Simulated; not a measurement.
# MoO2Ca2Cl2, PBE with spin-orbit coupling: a self-consistent calculation at fixed positions

Program: an electronic-structure code (development build), plane waves with its own PAW datasets. The cell is a known structure type with other elements put in, at an estimated volume. It was generated, and needn't be a real material.

## Input

Lengths are in Å, energies in eV and positions fractional. Keys for the starting density, mixing and convergence are left out.

```yaml
crystal:
  lattice:
    - [0.0, 3.882552, 0.0]
    - [3.882552, 0.0, 0.0]
    - [1.941276, 1.941276, -7.519556]
  atoms:
    - { symbol: Mo, position: [0.0, 0.0, 0.0], spin: 2, spin_axis: [0.24251, 0.24251, -0.93935] }
    - { symbol: O, position: [0.5, 0.0, 0.0] }
    - { symbol: O, position: [0.0, 0.5, 0.0] }
    - { symbol: Ca, position: [0.3957, 0.3957, 0.2086] }
    - { symbol: Ca, position: [0.6043, 0.6043, 0.7914] }
    - { symbol: Cl, position: [0.1826, 0.1826, 0.6348] }
    - { symbol: Cl, position: [0.8174, 0.8174, 0.3652] }
kpoints:
  mp_grid: { grid: [5, 5, 3], shift: [0.5, 0.5, 0.5] }
magnetization:
  noncollinear: true
  spin_orbit: true
scf:
  occupations: { method: cold, width: 0.0549 }
hamiltonian:
  pseudopotentials: { kind: paw_fr }
  xc: pbe
basis:
  ecutwfc: 420
```

## Result

- Free energy: -11892.4143 eV per cell, -1698.9163 eV per atom (its zero depends on the PAW datasets)
- Energy extrapolated to zero smearing: -11892.4152 eV per cell
- Valence electrons: 60
- k-points at the start of the run: 24
- Spin: spinor wavefunctions
- Total spin moment of the cell: about (0.1, 0.1, -2.0) μB

Electrons near each atom are the smooth valence density's integral over a sphere (radii in Å: Mo 1.40, O 0.95, Ca 1.40, Cl 1.28). The spheres may overlap, only waves up to 11 Å⁻¹ are summed, and the values aren't ionic charges. The spin moments are the program's own, under a smooth weight round each atom that overlaps its neighbours', so an atom can show some of a neighbour's spin and they needn't add up to the total.

| Atom | Electrons | Spin moment (x, y, z), μB |
|---|---|---|
| Mo 1 | 13.58 | 0.05, 0.05, -1.05 |
| O 2 | 5.84 | 0.01, 0.01, -0.23 |
| O 3 | 5.84 | 0.01, 0.01, -0.23 |
| Ca 4 | 8.53 | 0.00, 0.00, -0.06 |
| Ca 5 | 8.53 | 0.00, 0.00, -0.06 |
| Cl 6 | 6.26 | 0.00, 0.00, -0.08 |
| Cl 7 | 6.26 | 0.00, 0.00, -0.08 |

Long-wave Fourier components of the smooth valence density, as its integral over the cell times exp(-iG·r), in electrons:

| h k l | d, Å | Re | Im |
|---|---|---|---|
| 0 0 1 | 7.520 | 20.3 | 0.00 |
| 0 0 2 | 3.760 | 6.85 | 0.00 |
| 0 1 0 | 3.759 | 2.71 | 0.00 |
| 0 1 1 | 3.759 | 2.71 | 0.00 |
| 1 0 0 | 3.759 | 2.71 | 0.00 |
| 1 0 1 | 3.759 | 2.71 | 0.00 |
| 0 1 2 | 3.070 | 5.34 | 0.00 |
| 0 1 -1 | 3.070 | 5.34 | 0.00 |
| 1 0 2 | 3.070 | 5.34 | 0.00 |
| 1 0 -1 | 3.070 | 5.34 | 0.00 |
| 1 1 1 | 2.745 | 15.2 | 0.00 |
| 1 -1 0 | 2.745 | 15.2 | 0.00 |
| 1 1 0 | 2.579 | -2.55 | 0.00 |
| 1 1 2 | 2.579 | -2.55 | 0.00 |

This state isn't known to be the ground state.
